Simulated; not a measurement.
# Ag2B2S3, a composed functional: a self-consistent calculation at fixed positions

Program: an electronic-structure code (development build), plane waves with its own PAW datasets. The cell is a crystal's, with a point defect. It was generated, and needn't be a real material.

## Input

Lengths are in Å, energies in eV and positions fractional. Keys for the starting density, mixing and convergence are left out.

```yaml
crystal:
  lattice:
    - [-0.014853, 5.443616, 0.044809]
    - [5.398351, -0.014853, -0.017558]
    - [2.707433, 2.674355, -4.77401]
  atoms:
    - { symbol: Ag, position: [0.000875, 0.020148, 0.005514] }
    - { symbol: Ag, position: [0.770741, 0.22682, 0.496595] }
    - { symbol: B, position: [0.52898, 0.518405, 0.949971] }
    - { symbol: B, position: [0.276756, 0.739902, 0.486473] }
    - { symbol: S, position: [0.411336, 0.406692, 0.756646] }
    - { symbol: S, position: [0.564287, 0.119482, 0.241454] }
    - { symbol: S, position: [0.85046, 0.824216, 0.760024] }
kpoints:
  mp_grid: { grid: [4, 4, 4], shift: [0.0, 0.5, 0.5] }
magnetization:
  spin_polarized: false
scf:
  occupations: { method: cold, width: 0.0992 }
  lower_state_search: "off"
hamiltonian:
  pseudopotentials: { kind: paw }
  xc: { exchange: { rpbe: 0.75, rpw86: 0.25 }, correlation: pbe }
total_charge: -1
basis:
  ecutwfc: 420
```

## Result

- Free energy: -18244.5027 eV per cell, -2606.3575 eV per atom (its zero depends on the PAW datasets)
- Energy extrapolated to zero smearing: -18244.5028 eV per cell
- Valence electrons: 63
- k-points at the start of the run: 32
- Spin: not polarised

Electrons near each atom are the smooth valence density's integral over a sphere (radii in Å: Ag 1.40, B 1.15, S 1.32). The spheres may overlap, only waves up to 11 Å⁻¹ are summed, and the values aren't ionic charges.

| Atom | Electrons |
|---|---|
| Ag 1 | 18.15 |
| Ag 2 | 18.26 |
| B 3 | 2.88 |
| B 4 | 2.41 |
| S 5 | 5.63 |
| S 6 | 5.53 |
| S 7 | 5.62 |

Long-wave Fourier components of the smooth valence density, as its integral over the cell times exp(-iG·r), in electrons:

| h k l | d, Å | Re | Im |
|---|---|---|---|
| 0 0 1 | 4.787 | 0.59 | 3.78 |
| 1 0 0 | 4.766 | 10.5 | 16.8 |
| 0 1 1 | 4.715 | 7.11 | 5.88 |
| 1 0 1 | 4.699 | 12.3 | -11.5 |
| 0 1 0 | 4.689 | 17.2 | -16.7 |
| 1 -1 0 | 3.843 | 4.19 | 4.24 |
| 1 1 1 | 3.822 | -3.39 | -1.28 |
| 1 -1 -1 | 3.021 | 27.6 | -10.3 |
| 1 1 0 | 2.997 | 26.6 | 5.34 |
| 1 1 2 | 2.977 | 28.1 | -8.08 |
| 1 -1 1 | 2.973 | 27.1 | 5.65 |
| 1 0 -1 | 2.773 | 9.13 | -11.3 |
| 0 1 2 | 2.755 | 11.6 | -12.9 |
| 0 1 -1 | 2.740 | 11.6 | 12.5 |

This state isn't known to be the ground state.
